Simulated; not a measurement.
# Co4Sb4, LDA: a self-consistent calculation at fixed positions

Program: an electronic-structure code (development build), plane waves with its own PAW datasets. The cell is a known structure type with other elements put in, then strained and with its atoms displaced. It was generated, and needn't be a real material.

## Input

Lengths are in Å, energies in eV and positions fractional. Keys for the starting density, mixing and convergence are left out.

```yaml
crystal:
  lattice:
    - [5.192445, -0.052625, -0.163843]
    - [-0.052625, 5.191606, 0.222051]
    - [-0.163843, 0.222051, 5.097441]
  atoms:
    - { symbol: Co, position: [0.162177, 0.115448, 0.134198] }
    - { symbol: Co, position: [0.398681, 0.793389, 0.632417] }
    - { symbol: Co, position: [0.687874, 0.389645, 0.842907] }
    - { symbol: Co, position: [0.861175, 0.66995, 0.355083] }
    - { symbol: Sb, position: [0.803477, 0.855614, 0.744989] }
    - { symbol: Sb, position: [0.710924, 0.161547, 0.40972] }
    - { symbol: Sb, position: [0.373402, 0.629605, 0.13842] }
    - { symbol: Sb, position: [0.142717, 0.313336, 0.67378] }
kpoints:
  mp_grid: { grid: [4, 4, 4], shift: [0.0, 0.5, 0.5] }
magnetization:
  spin_polarized: false
scf:
  occupations: { method: fermi_dirac, width: 0.0761 }
  lower_state_search: "off"
hamiltonian:
  pseudopotentials: { kind: paw }
  xc: lda
basis:
  ecutwfc: 420
```

## Result

- Free energy: -45587.4969 eV per cell, -5698.4371 eV per atom (its zero depends on the PAW datasets)
- Energy extrapolated to zero smearing: -45587.4101 eV per cell
- Valence electrons: 128
- k-points at the start of the run: 32
- Spin: not polarised

Electrons near each atom are the smooth valence density's integral over a sphere (radii in Å: Co 1.39, Sb 1.40). The spheres may overlap, only waves up to 11 Å⁻¹ are summed, and the values aren't ionic charges.

| Atom | Electrons |
|---|---|
| Co 1 | 16.46 |
| Co 2 | 16.96 |
| Co 3 | 16.70 |
| Co 4 | 16.75 |
| Sb 5 | 13.89 |
| Sb 6 | 13.59 |
| Sb 7 | 13.17 |
| Sb 8 | 13.32 |

Long-wave Fourier components of the smooth valence density, as the integral over the cell of the density times exp(-iG·r), in electrons:

| h k l | d, Å | Re | Im |
|---|---|---|---|
| 1 0 0 | 5.184 | -0.15 | 8.85 |
| 0 1 0 | 5.176 | -2.72 | 5.11 |
| 0 0 1 | 5.076 | -9.43 | 7.69 |
| 0 1 1 | 3.789 | -3.41 | -14.4 |
| 1 0 -1 | 3.745 | 6.29 | -2.54 |
| 1 -1 0 | 3.693 | 7.73 | 4.23 |
| 1 1 0 | 3.634 | 3.08 | -17.3 |
| 1 0 1 | 3.519 | -9.22 | -20.4 |
| 0 1 -1 | 3.479 | -6.14 | -7.79 |
| 1 -1 -1 | 3.148 | 24.4 | -1.42 |
| 1 1 1 | 2.978 | 18.2 | -8.03 |
| 1 1 -1 | 2.932 | 9.33 | -11.3 |
| 1 -1 1 | 2.847 | 5.04 | -13.4 |
| 2 0 0 | 2.592 | -26.8 | 5.39 |

This state isn't known to be the ground state. Spin polarisation was switched off, and a magnetic state may lie much lower.
